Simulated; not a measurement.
# Fe2OP2, a composed functional: a self-consistent calculation at fixed positions

Program: an electronic-structure code (development build), plane waves with its own PAW datasets. The cell is a known structure type with other elements put in, at an estimated volume. It was generated, and needn't be a real material.

## Input

Lengths are in Å, energies in eV and positions fractional. Keys for the starting density, mixing and convergence are left out.

```yaml
crystal:
  lattice:
    - [0.0, 3.40982022, 0.0]
    - [3.40982022, 0.0, 0.0]
    - [1.70491011, 1.70491011, -5.52408609]
  atoms:
    - { symbol: Fe, position: [0.75, 0.25, 0.5], spin: 4.0 }
    - { symbol: Fe, position: [0.25, 0.75, 0.5], spin: -4.0 }
    - { symbol: O, position: [0.0, 0.0, 0.0] }
    - { symbol: P, position: [0.3456, 0.3456, 0.3088] }
    - { symbol: P, position: [0.6544, 0.6544, 0.6912] }
kpoints:
  mp_grid: { grid: [6, 6, 3], shift: [0, 0, 0] }
magnetization:
  spin_polarized: true
scf:
  occupations: { method: fermi_dirac }
hamiltonian:
  pseudopotentials: { kind: paw }
  xc:
    exchange: hjs_pbesol
    correlation: pbesol
    exx: { coeff: 0.237, omega: 0.216 }
basis:
  ecutwfc: 420
```

## Result

- Free energy: -10956.8271 eV per cell, -2191.3654 eV per atom (its zero depends on the PAW datasets)
- Energy extrapolated to zero smearing: -10956.8000 eV per cell
- Valence electrons: 48
- k-points at the start of the run: 34
- Spin: collinear
- Total spin moment of the cell: about -3.4 μB

Electrons near each atom are the smooth valence density's integral over a sphere (radii in Å: Fe 1.40, O 0.95, P 1.39). The spheres may overlap, only waves up to 11 Å⁻¹ are summed, and the values aren't ionic charges. The spin moments are the program's own, from other spheres that don't overlap.

| Atom | Electrons | Spin moment, μB |
|---|---|---|
| Fe 1 | 17.58 | -0.96 |
| Fe 2 | 17.58 | -0.96 |
| O 3 | 5.22 | -1.30 |
| P 4 | 5.93 | -0.03 |
| P 5 | 5.93 | -0.03 |

Long-wave Fourier components of the smooth valence density, as its integral over the cell times exp(-iG·r), in electrons:

| h k l | d, Å | Re | Im |
|---|---|---|---|
| 0 0 1 | 5.524 | -25.8 | 0.00 |
| 0 1 0 | 3.258 | 2.36 | 0.00 |
| 0 1 1 | 3.258 | 2.36 | 0.00 |
| 1 0 0 | 3.258 | 2.36 | 0.00 |
| 1 0 1 | 3.258 | 2.36 | 0.00 |
| 0 0 2 | 2.762 | 24.3 | 0.00 |
| 0 1 2 | 2.502 | 5.96 | 0.00 |
| 0 1 -1 | 2.502 | 5.96 | 0.00 |
| 1 0 2 | 2.502 | 5.96 | 0.00 |
| 1 0 -1 | 2.502 | 5.96 | 0.00 |
| 1 1 1 | 2.411 | -14.5 | 0.00 |
| 1 -1 0 | 2.411 | -14.5 | 0.00 |
| 1 1 0 | 2.210 | 21.0 | 0.00 |
| 1 1 2 | 2.210 | 21.0 | 0.00 |

This state isn't known to be the ground state.
